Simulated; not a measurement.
# K4P4Na2In2, a composed functional: a self-consistent calculation at fixed positions

Program: an electronic-structure code (development build), plane waves with its own PAW datasets. The cell is strained, with displaced atoms. It was generated, and needn't be a real material.

## Input

Lengths are in Å, energies in eV and positions fractional. Keys for the starting density, mixing and convergence are left out.

```yaml
crystal:
  lattice:
    - [-0.064968, 0.032508, 6.749742]
    - [6.743135, 0.037498, -0.06518]
    - [3.446056, 7.629789, -3.370927]
  atoms:
    - { symbol: K, position: [0.809404, 0.410152, 0.643482] }
    - { symbol: K, position: [0.195638, 0.541454, 0.352166] }
    - { symbol: K, position: [0.694585, 0.038564, 0.337733] }
    - { symbol: K, position: [0.358676, 0.948403, 0.622822] }
    - { symbol: P, position: [0.607185, 0.63709, 0.183329] }
    - { symbol: P, position: [0.338184, 0.356192, 0.81243] }
    - { symbol: P, position: [0.910082, 0.839496, 0.797048] }
    - { symbol: P, position: [0.137822, 0.230609, 0.167423] }
    - { symbol: Na, position: [0.338202, 0.007591, 0.015953] }
    - { symbol: Na, position: [0.756488, 0.968262, 0.060399] }
    - { symbol: In, position: [0.707343, 0.49304, 0.988604] }
    - { symbol: In, position: [0.22957, 0.448698, 0.988901] }
kpoints:
  mp_grid: { grid: [3, 3, 3], shift: [0.5, 0.5, 0.5] }
magnetization:
  spin_polarized: false
scf:
  occupations: { method: fermi_dirac }
  lower_state_search: "off"
hamiltonian:
  pseudopotentials: { kind: paw }
  xc: { exchange: { slater: 0.86, pbe: 0.14 }, correlation: pbe }
basis:
  ecutwfc: 420
```

## Result

- Free energy: -22581.5475 eV per cell, -1881.7956 eV per atom (its zero depends on the PAW datasets)
- Energy extrapolated to zero smearing: -22581.5399 eV per cell
- Valence electrons: 100
- k-points at the start of the run: 14
- Spin: not polarised

Electrons near each atom are the smooth valence density's integral over a sphere (radii in Å: K 1.40, P 1.39, Na 1.40, In 1.40). The spheres may overlap, only waves up to 11 Å⁻¹ are summed, and the values aren't ionic charges.

| Atom | Electrons |
|---|---|
| K 1 | 7.82 |
| K 2 | 7.83 |
| K 3 | 7.83 |
| K 4 | 7.81 |
| P 5 | 4.32 |
| P 6 | 4.53 |
| P 7 | 4.09 |
| P 8 | 4.87 |
| Na 9 | 8.59 |
| Na 10 | 8.43 |
| In 11 | 11.38 |
| In 12 | 12.07 |

Long-wave Fourier components of the smooth valence density, as its integral over the cell times exp(-iG·r), in electrons:

| h k l | d, Å | Re | Im |
|---|---|---|---|
| 0 0 1 | 7.627 | 27.0 | -3.18 |
| 1 0 0 | 6.194 | -6.70 | 0.27 |
| 0 1 1 | 6.192 | -6.67 | -7.13 |
| 1 0 -1 | 6.149 | -5.67 | -1.68 |
| 0 1 0 | 6.141 | -7.29 | -4.88 |
| 1 -1 -1 | 4.816 | -1.30 | 1.51 |
| 1 1 0 | 4.724 | -12.7 | 1.86 |
| 0 1 2 | 4.082 | -4.42 | -11.5 |
| 1 0 1 | 4.080 | -1.79 | 0.46 |
| 1 -1 -2 | 4.074 | 8.05 | -7.53 |
| 1 -1 0 | 4.071 | -4.17 | 5.34 |
| 1 1 1 | 4.043 | 4.89 | 2.74 |
| 1 0 -2 | 4.042 | -10.9 | -5.60 |
| 0 1 -1 | 4.038 | -6.40 | 1.12 |

This state isn't known to be the ground state.
